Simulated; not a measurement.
# BaGe2Fe2Se2, PBE: a self-consistent calculation at fixed positions

Program: an electronic-structure code (development build), plane waves with its own PAW datasets. The cell is a crystal's, with a point defect. It was generated, and needn't be a real material.

## Input

Lengths are in Å, energies in eV and positions fractional. Keys for the starting density, mixing and convergence are left out.

```yaml
crystal:
  lattice:
    - [4.827544, -0.005244, 0.004185]
    - [-2.418313, 4.171101, -0.003188]
    - [0.010943, -2.781374, 9.125811]
  atoms:
    - { symbol: Ba, position: [0.006082, 0.019613, 0.015234] }
    - { symbol: Ge, position: [0.883434, 0.67458, 0.593951] }
    - { symbol: Fe, position: [0.187526, 0.240387, 0.426511] }
    - { symbol: Se, position: [0.460487, 0.869171, 0.293354] }
    - { symbol: Se, position: [0.615863, 0.140898, 0.71699] }
    - { symbol: Ge, position: [0.856038, 0.532982, 0.262487] }
    - { symbol: Fe, position: [0.230751, 0.493803, 0.751033] }
kpoints:
  mp_grid: { grid: [4, 5, 2], shift: [0.5, 0.0, 0.5] }
magnetization:
  spin_polarized: false
scf:
  occupations: { method: fermi_dirac }
  lower_state_search: "off"
hamiltonian:
  pseudopotentials: { kind: paw }
  xc: pbe
basis:
  ecutwfc: 420
```

## Result

- Free energy: -34435.2482 eV per cell, -4919.3212 eV per atom (its zero depends on the PAW datasets)
- Energy extrapolated to zero smearing: -34434.9881 eV per cell
- Valence electrons: 102
- k-points at the start of the run: 20
- Spin: not polarised

Electrons near each atom are the smooth valence density's integral over a sphere (radii in Å: Ba 1.40, Ge 1.40, Fe 1.40, Se 1.40). The spheres may overlap, only waves up to 11 Å⁻¹ are summed, and the values aren't ionic charges.

| Atom | Electrons |
|---|---|
| Ba 1 | 7.33 |
| Ge 2 | 12.55 |
| Fe 3 | 15.02 |
| Se 4 | 14.91 |
| Se 5 | 14.86 |
| Ge 6 | 12.74 |
| Fe 7 | 15.17 |

Long-wave Fourier components of the smooth valence density, as its integral over the cell times exp(-iG·r), in electrons:

| h k l | d, Å | Re | Im |
|---|---|---|---|
| 0 0 1 | 9.125 | -24.4 | 2.08 |
| 0 0 2 | 4.562 | -30.3 | 2.55 |
| 1 -1 0 | 4.133 | -8.89 | 2.05 |
| 1 0 0 | 4.127 | 5.22 | -3.83 |
| 0 1 -1 | 4.121 | -4.60 | 8.63 |
| 1 -1 1 | 4.001 | -8.98 | 2.30 |
| 1 0 -1 | 3.991 | -2.35 | 3.62 |
| 0 1 0 | 3.987 | -6.38 | -2.59 |
| 1 -1 -1 | 3.566 | 3.32 | 7.08 |
| 1 0 1 | 3.565 | -0.87 | 2.04 |
| 0 1 -2 | 3.561 | 1.84 | -8.75 |
| 1 -1 2 | 3.326 | 21.2 | -2.95 |
| 1 0 -2 | 3.317 | 0.74 | 0.60 |
| 0 1 1 | 3.316 | 13.2 | -3.70 |

This state isn't known to be the ground state.
